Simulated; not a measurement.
# HfTm, a composed functional: a self-consistent calculation at fixed positions

Program: an electronic-structure code (development build), plane waves with its own PAW datasets. The cell is a known structure type with other elements put in, at an estimated volume. It was generated, and needn't be a real material.

## Input

Lengths are in Å, energies in eV and positions fractional. Keys for the starting density, mixing and convergence are left out.

```yaml
crystal:
  lattice:
    - [3.282091, 0.0, 0.0]
    - [0.0, 3.282091, 0.0]
    - [0.0, 0.0, 4.695427]
  atoms:
    - { symbol: Hf, position: [0.0, 0.0, 0.0] }
    - { symbol: Tm, position: [0.5, 0.5, 0.5] }
kpoints:
  mp_grid: { grid: [3, 3, 2], shift: [0, 0, 0] }
magnetization:
  spin_polarized: false
scf:
  occupations: { method: fermi_dirac }
hamiltonian:
  pseudopotentials: { kind: paw }
  xc:
    exchange: pbe
    correlation: pbe
    exx: { coeff: 0.385, omega: 0.268 }
basis:
  ecutwfc: 420
```

## Result

The hybrid ran on the mesh above. Its free energy and density were then corrected to a 6×6×4 mesh, by adding the change that a PBE run showed between the two meshes.

- Free energy: -28629.5175 eV per cell, -14314.7587 eV per atom (its zero depends on the PAW datasets)
- Valence electrons: 49
- k-points at the start of the run: 6
- Spin: not polarised

Electrons near each atom are the smooth valence density's integral over a sphere (radii in Å: Hf 1.40, Tm 1.40). The spheres may overlap, only waves up to 11 Å⁻¹ are summed, and the values aren't ionic charges.

| Atom | Electrons |
|---|---|
| Hf 1 | 23.76 |
| Tm 2 | 20.82 |

Long-wave Fourier components of the smooth valence density, as its integral over the cell times exp(-iG·r), in electrons:

| h k l | d, Å | Re | Im |
|---|---|---|---|
| 0 0 1 | 4.695 | 2.54 | 0.00 |
| 0 1 0 | 3.282 | 1.86 | 0.00 |
| 1 0 0 | 3.282 | 1.86 | 0.00 |
| 0 1 1 | 2.690 | 30.4 | 0.00 |
| 0 1 -1 | 2.690 | 30.4 | 0.00 |
| 1 0 1 | 2.690 | 30.4 | 0.00 |
| 1 0 -1 | 2.690 | 30.4 | 0.00 |
| 0 0 2 | 2.348 | 27.6 | 0.00 |
| 1 1 0 | 2.321 | 27.3 | 0.00 |
| 1 -1 0 | 2.321 | 27.3 | 0.00 |
| 1 1 1 | 2.080 | 0.71 | 0.00 |
| 1 1 -1 | 2.080 | 0.71 | 0.00 |
| 1 -1 1 | 2.080 | 0.71 | 0.00 |
| 1 -1 -1 | 2.080 | 0.71 | 0.00 |

A later search on this cell and these settings reached a state 297 meV per atom lower, so the state above isn't the ground state.
